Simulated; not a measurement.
# Hf2B2Te2, a composed functional: a self-consistent calculation at fixed positions

Program: an electronic-structure code (development build), plane waves with its own PAW datasets. The cell is a known structure type with other elements put in, at an estimated volume. It was generated, and needn't be a real material.

## Input

Lengths are in Å, energies in eV and positions fractional. Keys for the starting density, mixing and convergence are left out.

```yaml
crystal:
  lattice:
    - [3.483059, 0.0, 0.0]
    - [0.0, 3.483059, 0.0]
    - [0.0, 0.0, 9.234378]
  atoms:
    - { symbol: Hf, position: [0.0, 0.5, 0.217] }
    - { symbol: Hf, position: [0.5, 0.0, 0.783] }
    - { symbol: B, position: [0.0, 0.0, 0.0] }
    - { symbol: B, position: [0.5, 0.5, 0.0] }
    - { symbol: Te, position: [0.0, 0.5, 0.645] }
    - { symbol: Te, position: [0.5, 0.0, 0.355] }
kpoints:
  mp_grid: { grid: [5, 5, 2], shift: [0.5, 0.5, 0.0] }
magnetization:
  spin_polarized: false
scf:
  occupations: { method: fermi_dirac }
  lower_state_search: "off"
hamiltonian:
  pseudopotentials: { kind: paw }
  xc: { exchange: r2scan, correlation: pbe }
basis:
  ecutwfc: 500
```

## Result

- Free energy: -45763.9136 eV per cell, -7627.3189 eV per atom (its zero depends on the PAW datasets)
- Energy extrapolated to zero smearing: -45763.8841 eV per cell
- Valence electrons: 90
- k-points at the start of the run: 12
- Spin: not polarised

Electrons near each atom are the smooth valence density's integral over a sphere (radii in Å: Hf 1.40, B 1.15, Te 1.40). The spheres may overlap, only waves up to 11 Å⁻¹ are summed, and the values aren't ionic charges.

| Atom | Electrons |
|---|---|
| Hf 1 | 24.04 |
| Hf 2 | 24.04 |
| B 3 | 2.36 |
| B 4 | 2.36 |
| Te 5 | 14.46 |
| Te 6 | 14.46 |

Long-wave Fourier components of the smooth valence density, as its integral over the cell times exp(-iG·r), in electrons:

| h k l | d, Å | Re | Im |
|---|---|---|---|
| 0 0 1 | 9.234 | -2.61 | 0.00 |
| 0 0 2 | 4.617 | -41.2 | 0.00 |
| 0 1 1 | 3.259 | 0.00 | 19.7 |
| 0 1 -1 | 3.259 | 0.00 | -19.7 |
| 1 0 1 | 3.259 | 0.00 | -19.7 |
| 1 0 -1 | 3.259 | 0.00 | 19.7 |
| 0 0 3 | 3.078 | -0.47 | 0.00 |
| 0 1 2 | 2.781 | 0.00 | 30.3 |
| 0 1 -2 | 2.781 | 0.00 | -30.3 |
| 1 0 2 | 2.781 | 0.00 | -30.3 |
| 1 0 -2 | 2.781 | 0.00 | 30.3 |
| 1 1 0 | 2.463 | -43.5 | 0.00 |
| 1 -1 0 | 2.463 | -43.5 | 0.00 |
| 1 1 1 | 2.380 | 4.73 | 0.00 |

This state isn't known to be the ground state.
